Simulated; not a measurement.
# YAs, a composed functional: a self-consistent calculation at fixed positions

Program: an electronic-structure code (development build), plane waves with its own PAW datasets. The cell matches entry 7222977 of the Crystallography Open Database, at 1.008 times its volume per atom.

## Input

Lengths are in Å, energies in eV and positions fractional. Keys for the starting density, mixing and convergence are left out.

```yaml
crystal:
  lattice:
    - [0.0, 2.913079, 2.913079]
    - [2.913079, 0.0, 2.913079]
    - [2.913079, 2.913079, 0.0]
  atoms:
    - { symbol: "Y", position: [0.5, 0.5, 0.5] }
    - { symbol: As, position: [0.0, 0.0, 0.0] }
kpoints:
  mp_grid: { grid: [5, 5, 5], shift: [0.0, 0.0, 0.0] }
magnetization:
  spin_polarized: false
scf:
  occupations: { method: fermi_dirac, width: 0.0161 }
  lower_state_search: "off"
hamiltonian:
  pseudopotentials: { kind: paw }
  xc: { exchange: pbe, correlation: pbe }
basis:
  ecutwfc: 420
```

## Result

- Free energy: -8707.9285 eV per cell, -4353.9642 eV per atom (its zero depends on the PAW datasets)
- Energy extrapolated to zero smearing: -8707.9279 eV per cell
- Valence electrons: 26
- k-points at the start of the run: 10
- Spin: not polarised

Electrons near each atom are the smooth valence density's integral over a sphere (radii in Å: Y 1.40, As 1.40). The spheres may overlap, only waves up to 11 Å⁻¹ are summed, and the values aren't ionic charges.

| Atom | Electrons |
|---|---|
| Y 1 | 8.85 |
| As 2 | 14.26 |

Long-wave Fourier components of the smooth valence density, as its integral over the cell times exp(-iG·r), in electrons:

| h k l | d, Å | Re | Im |
|---|---|---|---|
| 0 1 0 | 3.364 | 4.99 | 0.00 |
| 1 0 0 | 3.364 | 4.99 | 0.00 |
| 0 0 1 | 3.364 | 4.99 | 0.00 |
| 1 1 1 | 3.364 | 4.99 | 0.00 |
| 0 1 1 | 2.913 | 14.9 | 0.00 |
| 1 0 1 | 2.913 | 14.9 | 0.00 |
| 1 1 0 | 2.913 | 14.9 | 0.00 |
| 0 1 -1 | 2.060 | 10.3 | 0.00 |
| 1 0 -1 | 2.060 | 10.3 | 0.00 |
| 1 1 2 | 2.060 | 10.3 | 0.00 |
| 1 2 1 | 2.060 | 10.3 | 0.00 |
| 1 -1 0 | 2.060 | 10.3 | 0.00 |
| 2 1 1 | 2.060 | 10.3 | 0.00 |
| 0 1 2 | 1.757 | 4.00 | 0.00 |

This state isn't known to be the ground state.
